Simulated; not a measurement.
# RbClSb4, RPBE with spin-orbit coupling: a self-consistent calculation at fixed positions

Program: an electronic-structure code (development build), plane waves with its own PAW datasets. The cell is a known structure type with other elements put in, then strained and with its atoms displaced. It was generated, and needn't be a real material.

## Input

Lengths are in Å, energies in eV and positions fractional. Keys for the starting density, mixing and convergence are left out.

```yaml
crystal:
  lattice:
    - [-0.044588, 4.67395, 4.73416]
    - [4.618684, -0.019156, 4.708729]
    - [4.662025, 4.69186, -0.062498]
  atoms:
    - { symbol: Rb, position: [0.499695, 0.499927, 0.492665] }
    - { symbol: Cl, position: [0.003693, 0.003068, 0.005485] }
    - { symbol: Sb, position: [0.116564, 0.119603, 0.150822] }
    - { symbol: Sb, position: [0.623577, 0.13072, 0.13324] }
    - { symbol: Sb, position: [0.123567, 0.137616, 0.614433] }
    - { symbol: Sb, position: [0.124348, 0.629181, 0.138892] }
kpoints:
  mp_grid: { grid: [4, 4, 4], shift: [0.0, 0.5, 0.5] }
magnetization:
  noncollinear: true
  spin_orbit: true
scf:
  occupations: { method: fermi_dirac, width: 0.015 }
hamiltonian:
  pseudopotentials: { kind: paw_fr }
  xc: rpbe
basis:
  ecutwfc: 420
```

## Result

- Free energy: -30328.2952 eV per cell, -5054.7159 eV per atom (its zero depends on the PAW datasets)
- Energy extrapolated to zero smearing: -30328.2940 eV per cell
- Valence electrons: 76
- k-points at the start of the run: 32
- Spin: spinor wavefunctions, with every site's spin moment under 0.01 μB

Electrons near each atom are the smooth valence density's integral over a sphere (radii in Å: Rb 1.40, Cl 1.28, Sb 1.40). The spheres may overlap, only waves up to 11 Å⁻¹ are summed, and the values aren't ionic charges.

| Atom | Electrons |
|---|---|
| Rb 1 | 7.48 |
| Cl 2 | 7.64 |
| Sb 3 | 13.51 |
| Sb 4 | 13.40 |
| Sb 5 | 13.33 |
| Sb 6 | 13.49 |

Long-wave Fourier components of the smooth valence density, as its integral over the cell times exp(-iG·r), in electrons:

| h k l | d, Å | Re | Im |
|---|---|---|---|
| 0 0 1 | 5.477 | 12.9 | -21.2 |
| 1 0 0 | 5.449 | 16.8 | -17.2 |
| 0 1 0 | 5.410 | 15.8 | -18.0 |
| 1 1 1 | 5.381 | 17.2 | 15.6 |
| 1 1 0 | 4.752 | 12.2 | -0.13 |
| 1 0 1 | 4.692 | 8.67 | 0.08 |
| 0 1 1 | 4.662 | 10.2 | 0.08 |
| 1 0 -1 | 3.359 | 8.28 | 2.74 |
| 0 1 -1 | 3.352 | 8.42 | 2.69 |
| 2 1 1 | 3.326 | 8.38 | -0.22 |
| 1 -1 0 | 3.308 | 8.34 | 0.29 |
| 1 1 2 | 3.307 | 8.30 | -1.43 |
| 1 2 1 | 3.297 | 8.32 | -0.33 |
| 1 1 -1 | 2.878 | -11.2 | 14.2 |

This state isn't known to be the ground state.
